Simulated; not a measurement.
# BeAsLu2Mg2, r2SCAN: a self-consistent calculation at fixed positions

Program: an electronic-structure code (development build), plane waves with its own PAW datasets. The cell is a stack of two films. It was generated, and needn't be a real material.

## Input

Lengths are in Å, energies in eV and positions fractional. Keys for the starting density, mixing and convergence are left out.

```yaml
crystal:
  lattice:
    - [3.756705, -0.013848, 0.00857]
    - [-0.013848, 3.746626, -0.001727]
    - [0.023497, -0.004735, 10.235397]
  atoms:
    - { symbol: Be, position: [0.837222, 0.966586, 0.084703] }
    - { symbol: As, position: [0.273574, 0.933598, 0.195463] }
    - { symbol: Lu, position: [0.182178, 0.86527, 0.533401] }
    - { symbol: Lu, position: [0.320268, 0.9395, 0.907965] }
    - { symbol: Mg, position: [0.781862, 0.392088, 0.355747] }
    - { symbol: Mg, position: [0.846608, 0.404974, 0.696053] }
kpoints:
  mp_grid: { grid: [5, 5, 2], shift: [0.0, 0.5, 0.0] }
magnetization:
  spin_polarized: false
scf:
  occupations: { method: fermi_dirac }
  lower_state_search: "off"
hamiltonian:
  pseudopotentials: { kind: paw }
  xc: r2scan
basis:
  ecutwfc: 500
```

## Result

- Free energy: -38296.9023 eV per cell, -6382.8171 eV per atom (its zero depends on the PAW datasets)
- Energy extrapolated to zero smearing: -38296.8356 eV per cell
- Valence electrons: 87
- k-points at the start of the run: 26
- Spin: not polarised

Electrons near each atom are the smooth valence density's integral over a sphere (radii in Å: Be 1.31, As 1.40, Lu 1.40, Mg 1.40). The spheres may overlap, only waves up to 11 Å⁻¹ are summed, and the values aren't ionic charges.

| Atom | Electrons |
|---|---|
| Be 1 | 2.11 |
| As 2 | 14.23 |
| Lu 3 | 22.85 |
| Lu 4 | 22.77 |
| Mg 5 | 8.82 |
| Mg 6 | 8.98 |

Long-wave Fourier components of the smooth valence density, as its integral over the cell times exp(-iG·r), in electrons:

| h k l | d, Å | Re | Im |
|---|---|---|---|
| 0 0 1 | 10.235 | -6.06 | 5.11 |
| 0 0 2 | 5.118 | 10.2 | 4.35 |
| 1 0 0 | 3.757 | 4.63 | -31.3 |
| 0 1 0 | 3.747 | 29.5 | 17.1 |
| 1 0 1 | 3.532 | -14.2 | -5.64 |
| 1 0 -1 | 3.521 | -19.2 | -8.71 |
| 0 1 -1 | 3.519 | 14.4 | -2.57 |
| 0 1 1 | 3.517 | 10.3 | -1.02 |
| 0 0 3 | 3.412 | -14.0 | 26.8 |
| 1 0 2 | 3.035 | 0.14 | -28.7 |
| 0 1 -2 | 3.024 | 11.9 | 13.4 |
| 0 1 2 | 3.022 | 19.7 | 17.3 |
| 1 0 -2 | 3.022 | 2.73 | -8.43 |
| 1 -1 0 | 2.663 | -34.1 | -39.4 |

This state isn't known to be the ground state.
